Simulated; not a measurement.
# BaS2Cs, PBE: a self-consistent calculation at fixed positions

Program: an electronic-structure code (development build), plane waves with its own PAW datasets. The cell is a known structure type with other elements put in, at an estimated volume. It was generated, and needn't be a real material.

## Input

Lengths are in Å, energies in eV and positions fractional. Keys for the starting density, mixing and convergence are left out.

```yaml
crystal:
  lattice:
    - [2.092056, 3.623546, 0.0]
    - [-2.092056, 3.623546, 0.0]
    - [-2.092056, 1.207845, 7.737462]
  atoms:
    - { symbol: Ba, position: [0.5, 0.0, 0.5] }
    - { symbol: S, position: [0.2319, 0.5362, 0.6957] }
    - { symbol: S, position: [0.7681, 0.4638, 0.3043] }
    - { symbol: Cs, position: [0.0, 0.0, 0.0] }
kpoints:
  mp_grid: { grid: [5, 5, 3], shift: [0.0, 0.0, 0.5] }
magnetization:
  spin_polarized: false
scf:
  occupations: { method: fermi_dirac }
  lower_state_search: "off"
hamiltonian:
  pseudopotentials: { kind: paw }
  xc: pbe
basis:
  ecutwfc: 420
```

## Result

- Free energy: -13428.3607 eV per cell, -3357.0902 eV per atom (its zero depends on the PAW datasets)
- Energy extrapolated to zero smearing: -13428.2610 eV per cell
- Valence electrons: 31
- k-points at the start of the run: 24
- Spin: not polarised

Electrons near each atom are the smooth valence density's integral over a sphere (radii in Å: Ba 1.40, S 1.32, Cs 1.40). The spheres may overlap, only waves up to 11 Å⁻¹ are summed, and the values aren't ionic charges.

| Atom | Electrons |
|---|---|
| Ba 1 | 7.56 |
| S 2 | 5.33 |
| S 3 | 5.33 |
| Cs 4 | 6.72 |

Long-wave Fourier components of the smooth valence density, as its integral over the cell times exp(-iG·r), in electrons:

| h k l | d, Å | Re | Im |
|---|---|---|---|
| 0 0 1 | 7.737 | -4.53 | 0.00 |
| 0 0 2 | 3.869 | 3.64 | 0.00 |
| 1 0 0 | 3.580 | 0.31 | 0.00 |
| 0 1 1 | 3.580 | 0.31 | 0.00 |
| 1 1 0 | 3.580 | 0.31 | 0.00 |
| 1 0 -1 | 3.459 | 1.74 | 0.00 |
| 1 1 1 | 3.459 | 1.74 | 0.00 |
| 0 1 0 | 3.459 | 1.74 | 0.00 |
| 1 0 1 | 3.074 | 11.9 | 0.00 |
| 0 1 2 | 3.074 | 11.9 | 0.00 |
| 1 1 -1 | 3.074 | 11.9 | 0.00 |
| 1 0 -2 | 2.857 | 2.15 | 0.00 |
| 0 1 -1 | 2.857 | 2.15 | 0.00 |
| 1 1 2 | 2.857 | 2.15 | 0.00 |

This state isn't known to be the ground state.
